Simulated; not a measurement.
# F6Cs2Co, LDA +U: a self-consistent calculation at fixed positions

Program: an electronic-structure code (development build), plane waves with its own PAW datasets. The cell is a known structure type with other elements put in, then strained and with its atoms displaced. It was generated, and needn't be a real material.

## Input

Lengths are in Å, energies in eV and positions fractional. Keys for the starting density, mixing and convergence are left out.

```yaml
crystal:
  lattice:
    - [0.027283, 4.233145, 4.608954]
    - [4.408266, 0.036623, 4.599615]
    - [4.308292, 4.123831, 0.136597]
  atoms:
    - { symbol: F, position: [0.801923, 0.206706, 0.185127] }
    - { symbol: F, position: [0.17892, 0.818199, 0.18699] }
    - { symbol: F, position: [0.190383, 0.819975, 0.803032] }
    - { symbol: F, position: [0.818271, 0.178248, 0.804233] }
    - { symbol: F, position: [0.18378, 0.192984, 0.8001] }
    - { symbol: F, position: [0.820573, 0.794656, 0.192195] }
    - { symbol: Cs, position: [0.250812, 0.263518, 0.224081] }
    - { symbol: Cs, position: [0.746827, 0.754275, 0.744831] }
    - { symbol: Co, position: [0.993999, 0.001283, 0.012152] }
kpoints:
  mp_grid: { grid: [4, 4, 4], shift: [0.0, 0.0, 0.5] }
magnetization:
  spin_polarized: true
scf:
  occupations: { method: gaussian, width: 0.1328 }
hamiltonian:
  pseudopotentials: { kind: paw }
  xc: lda
  hubbard:
    projectors: all-electron-ortho-atomic
    sites: [{ species: Co, l: d, u_eff: 3.25 }]
    double_counting: amf
basis:
  ecutwfc: 420
```

## Result

- Free energy: -20838.2215 eV per cell, -2315.3579 eV per atom (its zero depends on the PAW datasets)
- Energy extrapolated to zero smearing: -20838.2215 eV per cell
- Valence electrons: 77
- k-points at the start of the run: 32
- Spin: collinear
- Total spin moment of the cell: about 1.0 μB

Electrons near each atom are the smooth valence density's integral over a sphere (radii in Å: F 0.96, Cs 1.40, Co 1.39). The spheres may overlap, only waves up to 11 Å⁻¹ are summed, and the values aren't ionic charges. The spin moments are the program's own, from other spheres that don't overlap.

| Atom | Electrons | Spin moment, μB |
|---|---|---|
| F 1 | 6.79 | 0.04 |
| F 2 | 6.98 | 0.09 |
| F 3 | 6.76 | 0.01 |
| F 4 | 6.85 | 0.06 |
| F 5 | 6.74 | 0.00 |
| F 6 | 6.74 | 0.00 |
| Cs 7 | 6.69 | 0.00 |
| Cs 8 | 6.68 | 0.00 |
| Co 9 | 22.36 | 0.63 |

Eigenvalues of the Hubbard occupation matrices (spin up; spin down):

- Co 9 3d: 0.40 0.43 0.99 0.99 0.99; 0.30 0.39 0.43 0.99 0.99

Long-wave Fourier components of the smooth valence density, as the integral over the cell of the density times exp(-iG·r), in electrons:

| h k l | d, Å | Re | Im |
|---|---|---|---|
| 1 1 1 | 5.081 | 29.0 | -0.27 |
| 1 0 0 | 5.049 | 29.9 | 0.65 |
| 0 1 0 | 5.028 | 28.4 | -0.28 |
| 0 0 1 | 4.878 | 28.8 | -0.57 |
| 1 1 0 | 4.533 | 19.6 | 0.20 |
| 0 1 1 | 4.343 | 19.5 | 0.10 |
| 1 0 1 | 4.158 | 20.4 | -0.97 |
| 1 2 1 | 3.182 | 13.7 | 0.08 |
| 2 1 1 | 3.117 | 14.9 | -0.42 |
| 1 0 -1 | 3.091 | 13.3 | 1.03 |
| 1 -1 0 | 3.030 | 14.0 | -0.50 |
| 0 1 -1 | 3.013 | 12.8 | -1.42 |
| 1 1 2 | 2.977 | 12.7 | -0.56 |
| 2 2 1 | 2.744 | 9.56 | -0.96 |

This state isn't known to be the ground state.
